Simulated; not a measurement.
# Ru4As12, r2SCAN: a self-consistent calculation at fixed positions

Program: an electronic-structure code (development build), plane waves with its own PAW datasets. The cell is a slab in vacuum. It was generated, and needn't be a real material.

## Input

Lengths are in Å, energies in eV and positions fractional. Keys for the starting density, mixing and convergence are left out.

```yaml
crystal:
  lattice:
    - [7.023865, 0.0, 0.0]
    - [2.3478, -6.621621, 0.0]
    - [0.0, 0.0, 21.90554472]
  atoms:
    - { symbol: Ru, position: [0.784565, 0.699039, 0.52550028] }
    - { symbol: Ru, position: [0.03499, 0.960189, 0.39386089] }
    - { symbol: Ru, position: [0.289838, 0.202181, 0.52464016] }
    - { symbol: Ru, position: [0.548336, 0.458724, 0.39027384] }
    - { symbol: As, position: [0.534845, 0.961547, 0.57174196] }
    - { symbol: As, position: [0.198714, 0.615965, 0.39149199] }
    - { symbol: As, position: [0.029505, 0.465402, 0.46997084] }
    - { symbol: As, position: [0.872626, 0.316881, 0.38802961] }
    - { symbol: As, position: [0.621396, 0.738416, 0.43523419] }
    - { symbol: As, position: [0.278897, 0.38076, 0.61012969] }
    - { symbol: As, position: [0.969069, 0.698945, 0.61197039] }
    - { symbol: As, position: [0.300335, 0.022348, 0.43231012] }
    - { symbol: As, position: [0.712086, 0.445112, 0.56309865] }
    - { symbol: As, position: [0.033613, 0.126993, 0.56267744] }
    - { symbol: As, position: [0.873213, 0.976707, 0.48626759] }
    - { symbol: As, position: [0.560419, 0.284082, 0.48484642] }
kpoints:
  mp_grid: { grid: [3, 3, 1], shift: [0.0, 0.0, 0.0] }
magnetization:
  spin_polarized: false
scf:
  occupations: { method: fermi_dirac, width: 0.0947 }
  lower_state_search: "off"
hamiltonian:
  pseudopotentials: { kind: paw }
  xc: r2scan
efield:
  axis: 3
  dipole_correction: true
basis:
  ecutwfc: 500
```

## Result

- Free energy: -81929.7835 eV per cell, -5120.6115 eV per atom (its zero depends on the PAW datasets)
- Energy extrapolated to zero smearing: -81929.6188 eV per cell
- Valence electrons: 244
- k-points at the start of the run: 5
- Spin: not polarised

Electrons near each atom are the smooth valence density's integral over a sphere (radii in Å: Ru 1.40, As 1.40). The spheres may overlap, only waves up to 11 Å⁻¹ are summed, and the values aren't ionic charges.

| Atom | Electrons |
|---|---|
| Ru 1 | 16.20 |
| Ru 2 | 15.58 |
| Ru 3 | 16.14 |
| Ru 4 | 15.54 |
| As 5 | 14.28 |
| As 6 | 14.31 |
| As 7 | 14.40 |
| As 8 | 14.49 |
| As 9 | 14.33 |
| As 10 | 14.08 |
| As 11 | 14.01 |
| As 12 | 14.39 |
| As 13 | 14.32 |
| As 14 | 14.31 |
| As 15 | 14.45 |
| As 16 | 14.39 |

Long-wave Fourier components of the smooth valence density, as its integral over the cell times exp(-iG·r), in electrons:

| h k l | d, Å | Re | Im |
|---|---|---|---|
| 0 0 1 | 21.905 | -214 | -14.3 |
| 0 0 2 | 10.953 | 137 | 20.4 |
| 0 0 3 | 7.302 | -46.2 | -15.1 |
| 0 1 0 | 6.622 | -10.6 | -13.5 |
| 1 0 0 | 6.620 | 17.6 | 9.34 |
| 0 1 1 | 6.338 | 7.51 | 15.3 |
| 0 1 -1 | 6.338 | 3.39 | 11.5 |
| 1 0 1 | 6.337 | -13.6 | -11.4 |
| 1 0 -1 | 6.337 | -12.9 | -11.1 |
| 1 1 0 | 5.737 | -14.5 | -3.12 |
| 0 1 2 | 5.667 | 1.41 | -16.1 |
| 0 1 -2 | 5.667 | 12.1 | -10.2 |
| 1 0 2 | 5.666 | 5.30 | 15.8 |
| 1 0 -2 | 5.666 | 0.74 | 15.5 |

This state isn't known to be the ground state.
